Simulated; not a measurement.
# P2S2Cu2F2, PBE: a self-consistent calculation at fixed positions

Program: an electronic-structure code (development build), plane waves with its own PAW datasets. The cell is a known structure type with other elements put in, then strained and with its atoms displaced. It was generated, and needn't be a real material.

## Input

Lengths are in Å, energies in eV and positions fractional. Keys for the starting density, mixing and convergence are left out.

```yaml
crystal:
  lattice:
    - [3.569456, 0.002861, -0.007982]
    - [0.002861, 3.565856, -0.017146]
    - [-0.017471, -0.037529, 7.769939]
  atoms:
    - { symbol: P, position: [0.278803, 0.316513, 0.202126] }
    - { symbol: P, position: [0.725353, 0.723126, 0.821492] }
    - { symbol: S, position: [0.1887, 0.250058, 0.671356] }
    - { symbol: S, position: [0.694816, 0.694505, 0.363154] }
    - { symbol: Cu, position: [0.182928, 0.789368, 0.980764], spin: 1, spin_axis: [0.99457, -0.08559, -0.05919] }
    - { symbol: Cu, position: [0.750781, 0.191676, 0.023538], spin: 1, spin_axis: [-0.99648, 0.05135, 0.06628] }
    - { symbol: F, position: [0.21252, 0.730084, 0.49941] }
    - { symbol: F, position: [0.817182, 0.244346, 0.502208] }
kpoints:
  mp_grid: { grid: [5, 5, 3], shift: [0.0, 0.0, 0.0] }
magnetization:
  noncollinear: true
  spin_orbit: false
scf:
  occupations: { method: fermi_dirac }
hamiltonian:
  pseudopotentials: { kind: paw }
  xc: pbe
total_charge: 1
basis:
  ecutwfc: 420
```

## Result

- Free energy: -18184.3544 eV per cell, -2273.0443 eV per atom (its zero depends on the PAW datasets)
- Energy extrapolated to zero smearing: -18184.2880 eV per cell
- Valence electrons: 73
- k-points at the start of the run: 38
- Spin: spinor wavefunctions, with every site's spin moment under 0.01 μB

Electrons near each atom are the smooth valence density's integral over a sphere (radii in Å: P 1.39, S 1.32, Cu 1.40, F 0.96). The spheres may overlap, only waves up to 11 Å⁻¹ are summed, and the values aren't ionic charges.

| Atom | Electrons |
|---|---|
| P 1 | 4.45 |
| P 2 | 4.68 |
| S 3 | 5.04 |
| S 4 | 5.06 |
| Cu 5 | 19.18 |
| Cu 6 | 19.07 |
| F 7 | 6.65 |
| F 8 | 6.69 |

Long-wave Fourier components of the smooth valence density, as its integral over the cell times exp(-iG·r), in electrons:

| h k l | d, Å | Re | Im |
|---|---|---|---|
| 0 0 1 | 7.770 | 19.7 | -0.01 |
| 0 0 2 | 3.885 | 36.4 | 0.13 |
| 1 0 0 | 3.569 | 9.48 | 1.06 |
| 0 1 0 | 3.566 | 6.50 | 0.54 |
| 0 1 -1 | 3.253 | 12.5 | -0.31 |
| 1 0 -1 | 3.249 | -1.85 | -1.03 |
| 1 0 1 | 3.238 | 6.95 | 3.89 |
| 0 1 1 | 3.229 | 6.84 | 1.38 |
| 0 1 -2 | 2.640 | 20.1 | 2.71 |
| 1 0 -2 | 2.634 | 6.33 | 1.42 |
| 1 0 2 | 2.623 | 10.9 | 1.75 |
| 0 1 2 | 2.614 | -3.71 | 0.47 |
| 0 0 3 | 2.590 | 16.3 | -1.46 |
| 1 1 0 | 2.525 | 29.8 | 5.53 |

This state isn't known to be the ground state.
